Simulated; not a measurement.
# Rh2CdGeTe4, PBE: a self-consistent calculation at fixed positions

Program: an electronic-structure code (development build), plane waves with its own PAW datasets. The cell is a known structure type with other elements put in, at an estimated volume. It was generated, and needn't be a real material.

## Input

Lengths are in Å, energies in eV and positions fractional. Keys for the starting density, mixing and convergence are left out.

```yaml
crystal:
  lattice:
    - [-3.984659, 3.984659, 3.364322]
    - [3.984659, -3.984659, 3.364322]
    - [3.984659, 3.984659, -3.364322]
  atoms:
    - { symbol: Rh, position: [0.5, 0.0, 0.5] }
    - { symbol: Rh, position: [0.0, 0.5, 0.5] }
    - { symbol: Cd, position: [0.5, 0.5, 0.0] }
    - { symbol: Ge, position: [0.0, 0.0, 0.0] }
    - { symbol: Te, position: [0.94972, 0.94972, 0.34988] }
    - { symbol: Te, position: [0.05028, 0.40016, 0.0] }
    - { symbol: Te, position: [0.59984, 0.59984, 0.65012] }
    - { symbol: Te, position: [0.40016, 0.05028, 0.0] }
kpoints:
  mp_grid: { grid: [4, 4, 3], shift: [0.5, 0.5, 0.0] }
magnetization:
  spin_polarized: false
scf:
  occupations: { method: gaussian, width: 0.0577 }
  lower_state_search: "off"
hamiltonian:
  pseudopotentials: { kind: paw }
  xc: pbe
basis:
  ecutwfc: 420
```

## Result

- Free energy: -53270.4995 eV per cell, -6658.8124 eV per atom (its zero depends on the PAW datasets)
- Energy extrapolated to zero smearing: -53270.4931 eV per cell
- Valence electrons: 132
- k-points at the start of the run: 16
- Spin: not polarised

Electrons near each atom are the smooth valence density's integral over a sphere (radii in Å: Rh 1.40, Cd 1.40, Ge 1.40, Te 1.40). The spheres may overlap, only waves up to 11 Å⁻¹ are summed, and the values aren't ionic charges.

| Atom | Electrons |
|---|---|
| Rh 1 | 15.71 |
| Rh 2 | 15.71 |
| Cd 3 | 18.91 |
| Ge 4 | 13.32 |
| Te 5 | 14.10 |
| Te 6 | 14.10 |
| Te 7 | 14.10 |
| Te 8 | 14.10 |

Long-wave Fourier components of the smooth valence density, as its integral over the cell times exp(-iG·r), in electrons:

| h k l | d, Å | Re | Im |
|---|---|---|---|
| 0 0 1 | 5.635 | 11.3 | 0.00 |
| 1 -1 0 | 5.635 | 11.3 | 0.00 |
| 0 1 0 | 5.141 | -1.51 | 0.00 |
| 0 1 -1 | 5.141 | -1.51 | 0.00 |
| 1 0 0 | 5.141 | -1.51 | 0.00 |
| 1 0 -1 | 5.141 | -1.51 | 0.00 |
| 1 -1 1 | 3.985 | 25.6 | 0.00 |
| 1 -1 -1 | 3.985 | 25.6 | 0.00 |
| 1 1 -1 | 3.364 | 8.88 | 0.00 |
| 0 1 1 | 3.150 | -5.56 | -27.8 |
| 0 1 -2 | 3.150 | -5.56 | -27.8 |
| 1 0 1 | 3.150 | -5.56 | -27.8 |
| 1 0 -2 | 3.150 | -5.56 | -27.8 |
| 2 -1 0 | 3.150 | -5.56 | 27.8 |

This state isn't known to be the ground state.
